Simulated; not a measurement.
# Ni5Th, a composed functional: a self-consistent calculation at fixed positions

Program: an electronic-structure code (development build), plane waves with its own PAW datasets. The cell is strained, with displaced atoms. It was generated, and needn't be a real material.

## Input

Lengths are in Å, energies in eV and positions fractional. Keys for the starting density, mixing and convergence are left out.

```yaml
crystal:
  lattice:
    - [4.995853, 3.6e-05, -0.002702]
    - [-2.497895, 4.328867, -0.001259]
    - [-0.00218, -0.002432, 4.029529]
  atoms:
    - { symbol: Ni, position: [0.355214, 0.670636, 0.985526] }
    - { symbol: Ni, position: [0.664119, 0.340845, 0.997828] }
    - { symbol: Th, position: [0.032166, 0.01265, 0.963417] }
    - { symbol: Ni, position: [0.504886, 0.009753, 0.479286] }
    - { symbol: Ni, position: [0.493294, 0.491246, 0.497511] }
    - { symbol: Ni, position: [0.986295, 0.476707, 0.495642] }
kpoints:
  mp_grid: { grid: [3, 3, 3], shift: [0, 0, 0] }
magnetization:
  spin_polarized: false
scf:
  occupations: { method: gaussian, width: 0.0116 }
hamiltonian:
  pseudopotentials: { kind: paw }
  xc: { preset: r2scan0, exx: 0.091 }
basis:
  ecutwfc: 500
```

## Result

The hybrid ran on the mesh above. Its free energy and density were then corrected to a 4×4×5 mesh, by adding the change that an r2SCAN run showed between the two meshes.

- Free energy: -42465.4868 eV per cell, -7077.5811 eV per atom (its zero depends on the PAW datasets)
- Valence electrons: 102
- k-points at the start of the run: 14
- Spin: not polarised

Electrons near each atom are the smooth valence density's integral over a sphere (radii in Å: Ni 1.38, Th 1.40). The spheres may overlap, only waves up to 11 Å⁻¹ are summed, and the values aren't ionic charges.

| Atom | Electrons |
|---|---|
| Ni 1 | 17.89 |
| Ni 2 | 17.97 |
| Th 3 | 8.51 |
| Ni 4 | 17.91 |
| Ni 5 | 17.95 |
| Ni 6 | 17.89 |

Long-wave Fourier components of the smooth valence density, as the integral over the cell of the density times exp(-iG·r), in electrons:

| h k l | d, Å | Re | Im |
|---|---|---|---|
| 0 1 0 | 4.329 | -24.8 | -4.08 |
| 1 0 0 | 4.327 | -26.8 | 0.87 |
| 1 -1 0 | 4.327 | -22.2 | -0.23 |
| 0 0 1 | 4.029 | -9.24 | 0.37 |
| 0 1 -1 | 2.951 | 4.31 | 4.76 |
| 1 0 -1 | 2.951 | 0.63 | -2.32 |
| 1 -1 -1 | 2.949 | 6.44 | -2.61 |
| 1 -1 1 | 2.948 | 4.64 | 1.74 |
| 0 1 1 | 2.948 | 2.26 | 2.68 |
| 1 0 1 | 2.947 | 2.75 | 0.82 |
| 1 1 0 | 2.499 | 14.7 | -3.55 |
| 1 -2 0 | 2.499 | 14.4 | -2.65 |
| 2 -1 0 | 2.498 | 14.1 | -3.50 |
| 0 2 0 | 2.164 | 23.5 | 3.62 |

This state isn't known to be the ground state. Spin polarisation was switched off, and a magnetic state may lie much lower.
